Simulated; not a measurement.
# Te8Mo2Ni2, PBE: a self-consistent calculation at fixed positions

Program: an electronic-structure code (development build), plane waves with its own PAW datasets. The cell is a slab in vacuum. It was generated, and needn't be a real material.

## Input

Lengths are in Å, energies in eV and positions fractional. Keys for the starting density, mixing and convergence are left out.

```yaml
crystal:
  lattice:
    - [6.636508, 0.0, 0.0]
    - [-1.280812, -8.080861, 0.0]
    - [0.0, 0.0, 22.59101584]
  atoms:
    - { symbol: Te, position: [0.797168, 0.387041, 0.41753704] }
    - { symbol: Te, position: [0.23678, 0.605846, 0.37625577] }
    - { symbol: Mo, position: [0.988313, 0.353306, 0.61337879], spin: 2.0 }
    - { symbol: Mo, position: [0.955537, 0.636395, 0.47682762], spin: 2.0 }
    - { symbol: Te, position: [0.230423, 0.428338, 0.53650519] }
    - { symbol: Te, position: [0.751728, 0.575637, 0.56655911] }
    - { symbol: Ni, position: [0.437473, 0.832166, 0.62374423], spin: -2.0 }
    - { symbol: Ni, position: [0.521542, 0.170992, 0.48118041], spin: -2.0 }
    - { symbol: Te, position: [0.253016, 0.138717, 0.37976664] }
    - { symbol: Te, position: [0.75358, 0.847088, 0.41312829] }
    - { symbol: Te, position: [0.684789, 0.145449, 0.57917123] }
    - { symbol: Te, position: [0.212075, 0.883176, 0.52681581] }
kpoints:
  mp_grid: { grid: [3, 3, 1], shift: [0.5, 0.0, 0.0] }
magnetization:
  spin_polarized: true
scf:
  occupations: { method: fermi_dirac }
hamiltonian:
  pseudopotentials: { kind: paw }
  xc: pbe
efield:
  axis: 3
  dipole_correction: true
  amplitude: -0.073
basis:
  ecutwfc: 420
```

## Result

- Free energy: -77421.7484 eV per cell, -6451.8124 eV per atom (its zero depends on the PAW datasets)
- Energy extrapolated to zero smearing: -77421.5061 eV per cell
- Valence electrons: 192
- k-points at the start of the run: 5
- Spin: collinear
- Total spin moment of the cell: about 0.7 μB

Electrons near each atom are the smooth valence density's integral over a sphere (radii in Å: Te 1.40, Mo 1.40, Ni 1.38). The spheres may overlap, only waves up to 11 Å⁻¹ are summed, and the values aren't ionic charges. The spin moments are the program's own, from other spheres that don't overlap.

| Atom | Electrons | Spin moment, μB |
|---|---|---|
| Te 1 | 14.05 | -0.03 |
| Te 2 | 13.88 | 0.03 |
| Mo 3 | 12.67 | 1.28 |
| Mo 4 | 12.72 | 0.28 |
| Te 5 | 14.17 | -0.06 |
| Te 6 | 14.17 | -0.04 |
| Ni 7 | 16.95 | -0.84 |
| Ni 8 | 17.22 | -0.36 |
| Te 9 | 13.83 | -0.01 |
| Te 10 | 13.90 | -0.07 |
| Te 11 | 14.15 | -0.06 |
| Te 12 | 14.01 | -0.06 |

Long-wave Fourier components of the smooth valence density, as its integral over the cell times exp(-iG·r), in electrons:

| h k l | d, Å | Re | Im |
|---|---|---|---|
| 0 0 1 | 22.591 | -164 | -0.34 |
| 0 0 2 | 11.296 | 94.9 | -1.57 |
| 0 1 0 | 8.081 | -10.5 | -1.86 |
| 0 1 1 | 7.609 | 8.05 | 4.66 |
| 0 1 -1 | 7.609 | 11.2 | 1.07 |
| 0 0 3 | 7.530 | -18.5 | 5.77 |
| 0 1 2 | 6.572 | -5.82 | -6.31 |
| 0 1 -2 | 6.572 | -8.76 | -3.67 |
| 1 0 0 | 6.555 | -3.53 | -1.14 |
| 1 0 1 | 6.295 | -4.72 | -9.41 |
| 1 0 -1 | 6.295 | 9.52 | 4.97 |
| 1 0 2 | 5.669 | 7.21 | 18.7 |
| 1 0 -2 | 5.669 | -6.94 | -1.85 |
| 0 0 4 | 5.648 | -32.2 | -10.1 |

This state isn't known to be the ground state.
